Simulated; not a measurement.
# Ru2Mn6N2, a composed functional: a self-consistent calculation at fixed positions

Program: an electronic-structure code (development build), plane waves with its own PAW datasets. The cell is disordered. It was generated, and needn't be a real material.

## Input

Lengths are in Å, energies in eV and positions fractional. Keys for the starting density, mixing and convergence are left out.

```yaml
crystal:
  lattice:
    - [5.295902, -0.296887, 0.846014]
    - [0.881496, 5.362214, 0.371094]
    - [-0.0361, -0.514004, 4.664032]
  atoms:
    - { symbol: Ru, position: [0.452063, 0.135754, 0.404859] }
    - { symbol: Ru, position: [0.233195, 0.472281, 0.11942] }
    - { symbol: Mn, position: [0.411728, 0.871973, 0.963952] }
    - { symbol: Mn, position: [0.91569, 0.202764, 0.369326] }
    - { symbol: Mn, position: [0.209814, 0.631927, 0.62562] }
    - { symbol: Mn, position: [0.047985, 0.150541, 0.840962] }
    - { symbol: Mn, position: [0.728625, 0.672322, 0.54425] }
    - { symbol: Mn, position: [0.860669, 0.77815, 0.032942] }
    - { symbol: "N", position: [0.522356, 0.351606, 0.764474] }
    - { symbol: "N", position: [0.713149, 0.034518, 0.729753] }
kpoints:
  mp_grid: { grid: [4, 4, 4], shift: [0.5, 0.5, 0.0] }
magnetization:
  spin_polarized: false
scf:
  occupations: { method: fermi_dirac, width: 0.0189 }
  lower_state_search: "off"
hamiltonian:
  pseudopotentials: { kind: paw }
  xc: { exchange: r2scan, correlation: pbesol }
basis:
  ecutwfc: 500
```

## Result

- Free energy: -36001.6422 eV per cell, -3600.1642 eV per atom (its zero depends on the PAW datasets)
- Energy extrapolated to zero smearing: -36001.6338 eV per cell
- Valence electrons: 132
- k-points at the start of the run: 32
- Spin: not polarised

Electrons near each atom are the smooth valence density's integral over a sphere (radii in Å: Ru 1.40, Mn 1.40, N 1.02). The spheres may overlap, only waves up to 11 Å⁻¹ are summed, and the values aren't ionic charges.

| Atom | Electrons |
|---|---|
| Ru 1 | 15.15 |
| Ru 2 | 15.34 |
| Mn 3 | 14.71 |
| Mn 4 | 14.57 |
| Mn 5 | 14.57 |
| Mn 6 | 14.67 |
| Mn 7 | 14.50 |
| Mn 8 | 14.64 |
| N 9 | 4.66 |
| N 10 | 4.81 |

Long-wave Fourier components of the smooth valence density, as its integral over the cell times exp(-iG·r), in electrons:

| h k l | d, Å | Re | Im |
|---|---|---|---|
| 0 1 0 | 5.400 | 5.17 | 3.62 |
| 1 0 0 | 5.265 | 6.01 | -6.28 |
| 0 0 1 | 4.627 | 0.57 | 6.48 |
| 1 1 0 | 4.028 | -11.5 | 5.38 |
| 1 0 1 | 3.792 | 7.41 | -11.7 |
| 0 1 -1 | 3.624 | 17.9 | 8.90 |
| 1 -1 0 | 3.556 | 2.42 | 17.4 |
| 0 1 1 | 3.413 | -3.55 | 13.0 |
| 1 0 -1 | 3.228 | 3.47 | -11.5 |
| 1 1 1 | 3.163 | 3.56 | 8.39 |
| 1 -1 1 | 3.047 | 5.94 | 10.5 |
| 1 1 -1 | 2.927 | -8.69 | -8.85 |
| 0 2 0 | 2.700 | -18.0 | -23.2 |
| 1 -1 -1 | 2.637 | 5.96 | 4.04 |

This state isn't known to be the ground state.
